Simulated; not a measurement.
# Sb2Na2Ti2O, PBE with spin-orbit coupling: a self-consistent calculation at fixed positions

Program: an electronic-structure code (development build), plane waves with its own PAW datasets. The cell is strained, with displaced atoms. It was generated, and needn't be a real material.

## Input

Lengths are in Å, energies in eV and positions fractional. Keys for the starting density, mixing and convergence are left out.

```yaml
crystal:
  lattice:
    - [0.102151, 4.179675, -0.11163]
    - [4.245989, 0.102151, -0.025104]
    - [2.22412, 2.363468, -8.265471]
  atoms:
    - { symbol: Sb, position: [0.095251, 0.076357, 0.758209] }
    - { symbol: Sb, position: [0.857741, 0.853477, 0.273701] }
    - { symbol: Na, position: [0.317723, 0.33784, 0.338484] }
    - { symbol: Na, position: [0.686626, 0.649091, 0.635498] }
    - { symbol: Ti, position: [0.484367, 0.011898, 0.965636], spin: 1, spin_axis: [0.25047, 0.26616, -0.93082] }
    - { symbol: Ti, position: [0.002019, 0.50963, 0.004678], spin: -1, spin_axis: [0.25047, 0.26616, -0.93082] }
    - { symbol: O, position: [0.519779, 0.531175, 0.992634] }
kpoints:
  mp_grid: { grid: [5, 5, 3], shift: [0.0, 0.0, 0.5] }
magnetization:
  noncollinear: true
  spin_orbit: true
scf:
  occupations: { method: fermi_dirac, width: 0.0266 }
hamiltonian:
  pseudopotentials: { kind: paw_fr }
  xc: pbe
basis:
  ecutwfc: 420
```

## Result

- Free energy: -21517.6552 eV per cell, -3073.9507 eV per atom (its zero depends on the PAW datasets)
- Energy extrapolated to zero smearing: -21517.6503 eV per cell
- Valence electrons: 78
- k-points at the start of the run: 75
- Spin: spinor wavefunctions
- Total spin moment of the cell: about (0.1, 0.0, -0.1) μB

Electrons near each atom are the smooth valence density's integral over a sphere (radii in Å: Sb 1.40, Na 1.40, Ti 1.40, O 0.95). The spheres may overlap, only waves up to 11 Å⁻¹ are summed, and the values aren't ionic charges. The spin moments are the program's own, under a smooth weight round each atom that overlaps its neighbours', so an atom can show some of a neighbour's spin and they needn't add up to the total.

| Atom | Electrons | Spin moment (x, y, z), μB |
|---|---|---|
| Sb 1 | 13.34 | 0.00, 0.00, 0.00 |
| Sb 2 | 13.18 | 0.00, 0.00, 0.00 |
| Na 3 | 8.35 | 0.00, 0.00, 0.00 |
| Na 4 | 8.32 | 0.00, 0.00, 0.00 |
| Ti 5 | 11.03 | 0.09, 0.02, -0.04 |
| Ti 6 | 10.96 | 0.01, 0.01, 0.00 |
| O 7 | 5.69 | 0.01, 0.00, 0.00 |

Long-wave Fourier components of the smooth valence density, as its integral over the cell times exp(-iG·r), in electrons:

| h k l | d, Å | Re | Im |
|---|---|---|---|
| 0 0 1 | 8.188 | 16.2 | 1.59 |
| 0 1 1 | 4.117 | 3.39 | 3.89 |
| 0 1 0 | 4.096 | 3.29 | 4.24 |
| 1 0 1 | 4.095 | 2.27 | -2.57 |
| 0 0 2 | 4.094 | -3.86 | 7.41 |
| 1 0 0 | 3.992 | 5.05 | 2.06 |
| 1 0 2 | 3.403 | -5.61 | -1.55 |
| 0 1 2 | 3.366 | -8.18 | 6.66 |
| 0 1 -1 | 3.333 | -3.54 | -5.60 |
| 1 0 -1 | 3.232 | -4.24 | -2.81 |
| 1 1 1 | 3.048 | 20.3 | 3.95 |
| 1 -1 0 | 2.905 | 20.5 | -3.23 |
| 1 1 2 | 2.901 | -21.3 | -5.43 |
| 1 1 0 | 2.815 | -14.7 | -0.46 |

This state isn't known to be the ground state.
